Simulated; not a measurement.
# Cr2F2Cl2, a composed functional: a self-consistent calculation at fixed positions

Program: an electronic-structure code (development build), plane waves with its own PAW datasets. The cell is a known structure type with other elements put in, then strained and with its atoms displaced. It was generated, and needn't be a real material.

## Input

Lengths are in Å, energies in eV and positions fractional. Keys for the starting density, mixing and convergence are left out.

```yaml
crystal:
  lattice:
    - [3.684679, 0.043324, 0.064849]
    - [0.043204, 3.509984, 0.037068]
    - [0.137401, 0.078757, 7.59461]
  atoms:
    - { symbol: Cr, position: [0.024104, 0.537949, 0.062547], spin: 3.0 }
    - { symbol: Cr, position: [0.474916, 0.968193, 0.925786], spin: -3.0 }
    - { symbol: F, position: [0.98619, 0.956939, 0.940716] }
    - { symbol: F, position: [0.493819, 0.507977, 0.067796] }
    - { symbol: Cl, position: [0.992118, 0.008144, 0.312093] }
    - { symbol: Cl, position: [0.493608, 0.492607, 0.705661] }
kpoints:
  mp_grid: { grid: [5, 5, 3], shift: [0, 0, 0] }
magnetization:
  spin_polarized: true
scf:
  occupations: { method: fermi_dirac }
hamiltonian:
  pseudopotentials: { kind: paw }
  xc:
    exchange: pbe
    correlation: pbe
    exx: { coeff: 0.267, omega: 0.135 }
basis:
  ecutwfc: 420
```

## Result

- Free energy: -10531.6951 eV per cell, -1755.2825 eV per atom (its zero depends on the PAW datasets)
- Energy extrapolated to zero smearing: -10531.6951 eV per cell
- Valence electrons: 56
- k-points at the start of the run: 38
- Spin: collinear
- Total spin moment of the cell: about 0.0 μB

Electrons near each atom are the smooth valence density's integral over a sphere (radii in Å: Cr 1.40, F 0.96, Cl 1.28). The spheres may overlap, only waves up to 11 Å⁻¹ are summed, and the values aren't ionic charges. The spin moments are the program's own, from other spheres that don't overlap.

| Atom | Electrons | Spin moment, μB |
|---|---|---|
| Cr 1 | 14.71 | 2.69 |
| Cr 2 | 14.21 | -2.81 |
| F 3 | 7.02 | 0.02 |
| F 4 | 6.97 | 0.00 |
| Cl 5 | 6.23 | 0.03 |
| Cl 6 | 6.29 | -0.04 |

Long-wave Fourier components of the smooth valence density, as its integral over the cell times exp(-iG·r), in electrons:

| h k l | d, Å | Re | Im |
|---|---|---|---|
| 0 0 1 | 7.590 | 31.4 | 0.70 |
| 0 0 2 | 3.795 | 14.8 | 1.44 |
| 1 0 0 | 3.682 | -0.02 | -2.97 |
| 0 1 0 | 3.509 | -0.15 | 5.87 |
| 1 0 1 | 3.360 | 0.17 | -14.1 |
| 1 0 -1 | 3.268 | -0.22 | 8.60 |
| 0 1 1 | 3.210 | -1.14 | 10.5 |
| 0 1 -1 | 3.160 | -0.30 | 0.77 |
| 1 0 2 | 2.691 | 1.33 | -3.94 |
| 0 1 2 | 2.603 | -0.87 | 26.6 |
| 1 0 -2 | 2.597 | 2.12 | 0.82 |
| 1 1 0 | 2.571 | -0.73 | 2.19 |
| 0 1 -2 | 2.551 | 0.33 | -18.7 |
| 0 0 3 | 2.530 | 12.5 | -0.49 |

This state isn't known to be the ground state.
